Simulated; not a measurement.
# Bi8, r2SCAN: a self-consistent calculation at fixed positions

Program: an electronic-structure code (development build), plane waves with its own PAW datasets. The cell is a slab in vacuum. It was generated, and needn't be a real material.

## Input

Lengths are in Å, energies in eV and positions fractional. Keys for the starting density, mixing and convergence are left out.

```yaml
crystal:
  lattice:
    - [3.910929, 0.0, 0.0]
    - [0.023043, -4.074945, 0.0]
    - [0.0, 0.0, 101.61388008]
  atoms:
    - { symbol: Bi, position: [0.505797, 0.514415, 0.08364999] }
    - { symbol: Bi, position: [0.52982, 0.525261, 0.19989274] }
    - { symbol: Bi, position: [0.547522, 0.560257, 0.32009663] }
    - { symbol: Bi, position: [0.524495, 0.598975, 0.4401674] }
    - { symbol: Bi, position: [0.527918, 0.644022, 0.55851499] }
    - { symbol: Bi, position: [0.551268, 0.677062, 0.67590272] }
    - { symbol: Bi, position: [0.549712, 0.701527, 0.79451549] }
    - { symbol: Bi, position: [0.535858, 0.718095, 0.91635001] }
kpoints:
  mp_grid: { grid: [5, 5, 1], shift: [0.5, 0.0, 0.0] }
magnetization:
  spin_polarized: false
scf:
  occupations: { method: methfessel_paxton, width: 0.0217 }
  lower_state_search: "off"
hamiltonian:
  pseudopotentials: { kind: paw }
  xc: r2scan
efield:
  axis: 3
  dipole_correction: true
basis:
  ecutwfc: 500
```

## Result

- Free energy: -99272.3058 eV per cell, -12409.0382 eV per atom (its zero depends on the PAW datasets)
- Energy extrapolated to zero smearing: -99272.3062 eV per cell
- Valence electrons: 120
- k-points at the start of the run: 13
- Spin: not polarised

Electrons near each atom are the smooth valence density's integral over a sphere (radii in Å: Bi 1.40). The spheres may overlap, only waves up to 11 Å⁻¹ are summed, and the values aren't ionic charges.

| Atom | Electrons |
|---|---|
| Bi 1 | 12.57 |
| Bi 2 | 12.57 |
| Bi 3 | 12.57 |
| Bi 4 | 12.57 |
| Bi 5 | 12.57 |
| Bi 6 | 12.57 |
| Bi 7 | 12.57 |
| Bi 8 | 12.57 |

Long-wave Fourier components of the smooth valence density, as its integral over the cell times exp(-iG·r), in electrons:

| h k l | d, Å | Re | Im |
|---|---|---|---|
| 0 0 1 | 101.614 | -6.34 | -0.13 |
| 0 0 2 | 50.807 | -6.34 | -1.15 |
| 0 0 3 | 33.871 | -7.33 | -0.29 |
| 0 0 4 | 25.404 | -8.61 | 0.46 |
| 0 0 5 | 20.323 | -10.6 | 1.33 |
| 0 0 6 | 16.936 | -14.4 | 2.21 |
| 0 0 7 | 14.516 | -26.0 | -2.46 |
| 0 0 8 | 12.702 | -88.0 | -6.39 |
| 0 0 9 | 11.290 | 63.5 | 5.61 |
| 0 0 10 | 10.161 | 23.2 | 4.49 |
| 0 0 11 | 9.238 | 17.4 | -2.25 |
| 0 0 12 | 8.468 | 14.0 | -2.81 |
| 0 0 13 | 7.816 | 12.5 | -2.51 |
| 0 0 14 | 7.258 | 12.4 | -0.52 |

This state isn't known to be the ground state.
